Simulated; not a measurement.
# Ni2CdSnTe4, PBEsol: a self-consistent calculation at fixed positions

Program: an electronic-structure code (development build), plane waves with its own PAW datasets. The cell is a known structure type with other elements put in, at an estimated volume. It was generated, and needn't be a real material.

## Input

Lengths are in Å, energies in eV and positions fractional. Keys for the starting density, mixing and convergence are left out.

```yaml
crystal:
  lattice:
    - [-4.031533, 4.031533, 3.453528]
    - [4.031533, -4.031533, 3.453528]
    - [4.031533, 4.031533, -3.453528]
  atoms:
    - { symbol: Ni, position: [0.5, 0.0, 0.5] }
    - { symbol: Ni, position: [0.0, 0.5, 0.5] }
    - { symbol: Cd, position: [0.5, 0.5, 0.0] }
    - { symbol: Sn, position: [0.0, 0.0, 0.0] }
    - { symbol: Te, position: [0.42166, 0.42166, 0.36418] }
    - { symbol: Te, position: [0.57834, 0.94252, 0.0] }
    - { symbol: Te, position: [0.05748, 0.05748, 0.63582] }
    - { symbol: Te, position: [0.94252, 0.57834, 0.0] }
kpoints:
  mp_grid: { grid: [4, 4, 3], shift: [0.0, 0.0, 0.0] }
magnetization:
  spin_polarized: false
scf:
  occupations: { method: cold, width: 0.0229 }
  lower_state_search: "off"
hamiltonian:
  pseudopotentials: { kind: paw }
  xc: pbesol
basis:
  ecutwfc: 420
```

## Result

- Free energy: -53344.6637 eV per cell, -6668.0830 eV per atom (its zero depends on the PAW datasets)
- Energy extrapolated to zero smearing: -53344.6637 eV per cell
- Valence electrons: 134
- k-points at the start of the run: 17
- Spin: not polarised

Electrons near each atom are the smooth valence density's integral over a sphere (radii in Å: Ni 1.38, Cd 1.40, Sn 1.40, Te 1.40). The spheres may overlap, only waves up to 11 Å⁻¹ are summed, and the values aren't ionic charges.

| Atom | Electrons |
|---|---|
| Ni 1 | 16.82 |
| Ni 2 | 16.82 |
| Cd 3 | 18.84 |
| Sn 4 | 12.44 |
| Te 5 | 14.09 |
| Te 6 | 14.09 |
| Te 7 | 14.10 |
| Te 8 | 14.09 |

Long-wave Fourier components of the smooth valence density, as its integral over the cell times exp(-iG·r), in electrons:

| h k l | d, Å | Re | Im |
|---|---|---|---|
| 0 0 1 | 5.701 | 5.54 | 0.00 |
| 1 -1 0 | 5.701 | 5.55 | 0.00 |
| 0 1 0 | 5.246 | -4.55 | 0.00 |
| 0 1 -1 | 5.246 | -4.55 | 0.00 |
| 1 0 0 | 5.246 | -4.55 | 0.00 |
| 1 0 -1 | 5.246 | -4.55 | 0.00 |
| 1 -1 1 | 4.032 | 25.7 | 0.00 |
| 1 -1 -1 | 4.032 | 25.7 | 0.00 |
| 1 1 -1 | 3.454 | 10.9 | 0.00 |
| 0 1 1 | 3.196 | -6.13 | 27.1 |
| 0 1 -2 | 3.196 | -6.13 | 27.1 |
| 1 0 1 | 3.196 | -6.13 | 27.1 |
| 1 0 -2 | 3.196 | -6.13 | 27.1 |
| 1 -2 0 | 3.196 | -6.13 | 27.1 |

This state isn't known to be the ground state.
